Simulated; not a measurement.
# Bi2Se2Te, r2SCAN: a self-consistent calculation at fixed positions

Program: an electronic-structure code (development build), plane waves with its own PAW datasets. The cell matches entry 9004849 of the Crystallography Open Database, at 1.035 times its volume per atom.

## Input

Lengths are in Å, energies in eV and positions fractional. Keys for the starting density, mixing and convergence are left out.

```yaml
crystal:
  lattice:
    - [4.231299, 0.0, 0.0]
    - [-2.11565, 3.664419, 0.0]
    - [-2.11565, 1.221473, 9.824474]
  atoms:
    - { symbol: Bi, position: [0.39806, 0.60194, 0.19418] }
    - { symbol: Bi, position: [0.60194, 0.39806, 0.80582] }
    - { symbol: Se, position: [0.2116, 0.7884, 0.6348] }
    - { symbol: Se, position: [0.7884, 0.2116, 0.3652] }
    - { symbol: Te, position: [0.0, 0.0, 0.0] }
kpoints:
  mp_grid: { grid: [5, 5, 2], shift: [0.5, 0.5, 0.0] }
magnetization:
  spin_polarized: false
scf:
  occupations: { method: fermi_dirac, width: 0.0267 }
  lower_state_search: "off"
hamiltonian:
  pseudopotentials: { kind: paw }
  xc: r2scan
basis:
  ecutwfc: 500
```

## Result

- Free energy: -42774.4830 eV per cell, -8554.8966 eV per atom (its zero depends on the PAW datasets)
- Energy extrapolated to zero smearing: -42774.4830 eV per cell
- Valence electrons: 78
- k-points at the start of the run: 18
- Spin: not polarised

Electrons near each atom are the smooth valence density's integral over a sphere (radii in Å: Bi 1.40, Se 1.40, Te 1.40). The spheres may overlap, only waves up to 11 Å⁻¹ are summed, and the values aren't ionic charges.

| Atom | Electrons |
|---|---|
| Bi 1 | 12.65 |
| Bi 2 | 12.65 |
| Se 3 | 14.85 |
| Se 4 | 14.85 |
| Te 5 | 14.23 |

Long-wave Fourier components of the smooth valence density, as its integral over the cell times exp(-iG·r), in electrons:

| h k l | d, Å | Re | Im |
|---|---|---|---|
| 0 0 1 | 9.825 | 4.22 | 0.00 |
| 0 0 2 | 4.912 | -7.85 | 0.00 |
| 1 0 0 | 3.636 | 1.70 | 0.00 |
| 1 -1 -1 | 3.636 | 1.70 | 0.00 |
| 0 1 0 | 3.636 | 1.70 | 0.00 |
| 1 0 -1 | 3.556 | -5.32 | 0.00 |
| 1 -1 0 | 3.556 | -5.32 | 0.00 |
| 0 1 1 | 3.556 | -5.32 | 0.00 |
| 1 0 1 | 3.281 | 8.91 | 0.00 |
| 1 -1 -2 | 3.281 | 8.91 | 0.00 |
| 0 1 -1 | 3.281 | 8.91 | 0.00 |
| 0 0 3 | 3.275 | 14.2 | 0.00 |
| 0 1 2 | 3.112 | 46.7 | 0.00 |
| 1 0 -2 | 3.112 | 46.7 | 0.00 |

This state isn't known to be the ground state.
